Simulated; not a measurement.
# SiTe2, PBE with spin-orbit coupling: a self-consistent calculation at fixed positions

Program: an electronic-structure code (development build), plane waves with its own PAW datasets. The cell matches entry 9009119 of the Crystallography Open Database, at 1.038 times its volume per atom.

## Input

Lengths are in Å, energies in eV and positions fractional. Keys for the starting density, mixing and convergence are left out.

```yaml
crystal:
  lattice:
    - [4.334209, 0.0, 0.0]
    - [-2.167104, 3.753536, 0.0]
    - [0.0, 0.0, 6.794986]
  atoms:
    - { symbol: Si, position: [0.0, 0.0, 0.0] }
    - { symbol: Te, position: [0.33333, 0.66667, 0.265] }
    - { symbol: Te, position: [0.66667, 0.33333, 0.735] }
kpoints:
  mp_grid: { grid: [5, 5, 3], shift: [0.0, 0.0, 0.0] }
magnetization:
  noncollinear: true
  spin_orbit: true
scf:
  occupations: { method: fermi_dirac, width: 0.0205 }
hamiltonian:
  pseudopotentials: { kind: paw_fr }
  xc: pbe
basis:
  ecutwfc: 420
```

## Result

- Free energy: -14599.8719 eV per cell, -4866.6240 eV per atom (its zero depends on the PAW datasets)
- Energy extrapolated to zero smearing: -14599.8687 eV per cell
- Valence electrons: 36
- k-points at the start of the run: 12
- Spin: spinor wavefunctions, with every site's spin moment under 0.01 μB

Electrons near each atom are the smooth valence density's integral over a sphere (radii in Å: Si 1.40, Te 1.40). The spheres may overlap, only waves up to 11 Å⁻¹ are summed, and the values aren't ionic charges.

| Atom | Electrons |
|---|---|
| Si 1 | 2.67 |
| Te 2 | 13.89 |
| Te 3 | 13.89 |

Long-wave Fourier components of the smooth valence density, as its integral over the cell times exp(-iG·r), in electrons:

| h k l | d, Å | Re | Im |
|---|---|---|---|
| 0 0 1 | 6.795 | 0.38 | 0.00 |
| 0 1 0 | 3.753 | -9.44 | 0.00 |
| 1 0 0 | 3.753 | -9.44 | 0.00 |
| 1 -1 0 | 3.753 | -9.44 | 0.00 |
| 0 0 2 | 3.397 | -18.9 | 0.00 |
| 0 1 1 | 3.286 | 19.5 | 0.00 |
| 0 1 -1 | 3.286 | -15.2 | 0.00 |
| 1 0 1 | 3.286 | -15.2 | 0.00 |
| 1 0 -1 | 3.286 | 19.5 | 0.00 |
| 1 -1 1 | 3.286 | 19.5 | 0.00 |
| 1 -1 -1 | 3.286 | -15.2 | 0.00 |
| 0 1 2 | 2.519 | 5.64 | 0.00 |
| 0 1 -2 | 2.519 | 10.7 | 0.00 |
| 1 0 2 | 2.519 | 10.7 | 0.00 |

This state isn't known to be the ground state.
